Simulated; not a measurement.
# Ba2ZnP2F2, PBE: a self-consistent calculation at fixed positions

Program: an electronic-structure code (development build), plane waves with its own PAW datasets. The cell is a crystal's, with a point defect. It was generated, and needn't be a real material.

## Input

Lengths are in Å, energies in eV and positions fractional. Keys for the starting density, mixing and convergence are left out.

```yaml
crystal:
  lattice:
    - [4.122073, 0.040937, 0.002745]
    - [0.040937, 4.159991, 0.151659]
    - [0.006245, 0.345088, 9.450886]
  atoms:
    - { symbol: Ba, position: [0.204899, 0.229658, 0.340612] }
    - { symbol: Ba, position: [0.745503, 0.757728, 0.688441] }
    - { symbol: Zn, position: [0.250913, 0.749423, 0.982927] }
    - { symbol: P, position: [0.746666, 0.774641, 0.163775] }
    - { symbol: P, position: [0.210445, 0.264718, 0.855281] }
    - { symbol: F, position: [0.261661, 0.775076, 0.489823] }
    - { symbol: F, position: [0.769899, 0.275847, 0.497974] }
kpoints:
  mp_grid: { grid: [5, 4, 2], shift: [0.0, 0.0, 0.0] }
magnetization:
  spin_polarized: false
scf:
  occupations: { method: methfessel_paxton, width: 0.0445 }
  lower_state_search: "off"
hamiltonian:
  pseudopotentials: { kind: paw }
  xc: pbe
basis:
  ecutwfc: 420
```

## Result

- Free energy: -18352.5001 eV per cell, -2621.7857 eV per atom (its zero depends on the PAW datasets)
- Energy extrapolated to zero smearing: -18352.4999 eV per cell
- Valence electrons: 56
- k-points at the start of the run: 22
- Spin: not polarised

Electrons near each atom are the smooth valence density's integral over a sphere (radii in Å: Ba 1.40, Zn 1.40, P 1.39, F 0.96). The spheres may overlap, only waves up to 11 Å⁻¹ are summed, and the values aren't ionic charges.

| Atom | Electrons |
|---|---|
| Ba 1 | 7.47 |
| Ba 2 | 7.36 |
| Zn 3 | 11.23 |
| P 4 | 4.14 |
| P 5 | 4.36 |
| F 6 | 6.72 |
| F 7 | 6.72 |

Long-wave Fourier components of the smooth valence density, as its integral over the cell times exp(-iG·r), in electrons:

| h k l | d, Å | Re | Im |
|---|---|---|---|
| 0 0 1 | 9.432 | -5.16 | 1.09 |
| 0 0 2 | 4.716 | 13.4 | 4.80 |
| 0 1 0 | 4.151 | 1.04 | 9.55 |
| 1 0 0 | 4.122 | 2.30 | -9.44 |
| 0 1 1 | 3.906 | -5.46 | 9.00 |
| 1 0 1 | 3.777 | -4.16 | -9.49 |
| 1 0 -1 | 3.776 | 2.77 | -8.12 |
| 0 1 -1 | 3.701 | 4.45 | 10.6 |
| 0 1 2 | 3.235 | 7.12 | 6.88 |
| 0 0 3 | 3.144 | 0.29 | 0.11 |
| 1 0 2 | 3.104 | 11.4 | -8.41 |
| 1 0 -2 | 3.103 | -11.9 | -11.3 |
| 0 1 -2 | 3.009 | -6.90 | 6.83 |
| 1 1 0 | 2.954 | 9.20 | -4.13 |

This state isn't known to be the ground state.
